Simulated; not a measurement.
# Cl8SbAg3, a composed functional: a self-consistent calculation at fixed positions

Program: an electronic-structure code (development build), plane waves with its own PAW datasets. The cell is a known structure type with other elements put in, at an estimated volume. It was generated, and needn't be a real material.

## Input

Lengths are in Å, energies in eV and positions fractional. Keys for the starting density, mixing and convergence are left out.

```yaml
crystal:
  lattice:
    - [6.602675, 0.0, 0.0]
    - [0.969983, 6.552885, 0.0]
    - [0.90561, 0.074587, 7.198579]
  atoms:
    - { symbol: Cl, position: [0.50023, 0.24321, 0.91687] }
    - { symbol: Cl, position: [0.49977, 0.75679, 0.08313] }
    - { symbol: Cl, position: [0.83411, 0.22296, 0.49312] }
    - { symbol: Cl, position: [0.16589, 0.77704, 0.50688] }
    - { symbol: Cl, position: [0.71984, 0.70372, 0.43366] }
    - { symbol: Cl, position: [0.28016, 0.29628, 0.56634] }
    - { symbol: Sb, position: [0.0, 0.5, 0.5] }
    - { symbol: Ag, position: [0.0, 0.0, 0.0] }
    - { symbol: Ag, position: [0.65577, 0.2333, 0.16952] }
    - { symbol: Ag, position: [0.34423, 0.7667, 0.83048] }
    - { symbol: Cl, position: [0.10925, 0.46646, 0.20112] }
    - { symbol: Cl, position: [0.89075, 0.53354, 0.79888] }
kpoints:
  mp_grid: { grid: [3, 3, 3], shift: [0.5, 0.0, 0.5] }
magnetization:
  spin_polarized: false
scf:
  occupations: { method: gaussian, width: 0.0293 }
  lower_state_search: "off"
hamiltonian:
  pseudopotentials: { kind: paw }
  xc:
    exchange: { pbe: { weight: 1.0, kappa: 1.152, mu: 0.1971 } }
    correlation: lda
basis:
  ecutwfc: 420
```

## Result

- Free energy: -38178.7051 eV per cell, -3181.5588 eV per atom (its zero depends on the PAW datasets)
- Energy extrapolated to zero smearing: -38178.7051 eV per cell
- Valence electrons: 128
- k-points at the start of the run: 14
- Spin: not polarised

Electrons near each atom are the smooth valence density's integral over a sphere (radii in Å: Cl 1.28, Sb 1.40, Ag 1.40). The spheres may overlap, only waves up to 11 Å⁻¹ are summed, and the values aren't ionic charges.

| Atom | Electrons |
|---|---|
| Cl 1 | 6.29 |
| Cl 2 | 6.29 |
| Cl 3 | 6.34 |
| Cl 4 | 6.34 |
| Cl 5 | 6.37 |
| Cl 6 | 6.37 |
| Sb 7 | 13.91 |
| Ag 8 | 17.78 |
| Ag 9 | 18.02 |
| Ag 10 | 18.02 |
| Cl 11 | 6.38 |
| Cl 12 | 6.38 |

Long-wave Fourier components of the smooth valence density, as its integral over the cell times exp(-iG·r), in electrons:

| h k l | d, Å | Re | Im |
|---|---|---|---|
| 0 0 1 | 7.199 | 12.1 | 0.00 |
| 0 1 0 | 6.553 | -4.94 | 0.00 |
| 1 0 0 | 6.483 | 11.7 | 0.00 |
| 1 0 1 | 5.139 | 6.18 | 0.00 |
| 1 1 0 | 4.981 | 19.3 | 0.00 |
| 0 1 1 | 4.871 | 6.79 | 0.00 |
| 0 1 -1 | 4.821 | 48.1 | 0.00 |
| 1 0 -1 | 4.549 | -35.2 | 0.00 |
| 1 -1 0 | 4.309 | -27.1 | 0.00 |
| 1 1 1 | 4.306 | 47.7 | 0.00 |
| 1 1 -1 | 3.914 | 18.2 | 0.00 |
| 1 -1 1 | 3.824 | 8.28 | 0.00 |
| 0 0 2 | 3.599 | 20.9 | 0.00 |
| 1 -1 -1 | 3.582 | 9.26 | 0.00 |

This state isn't known to be the ground state.
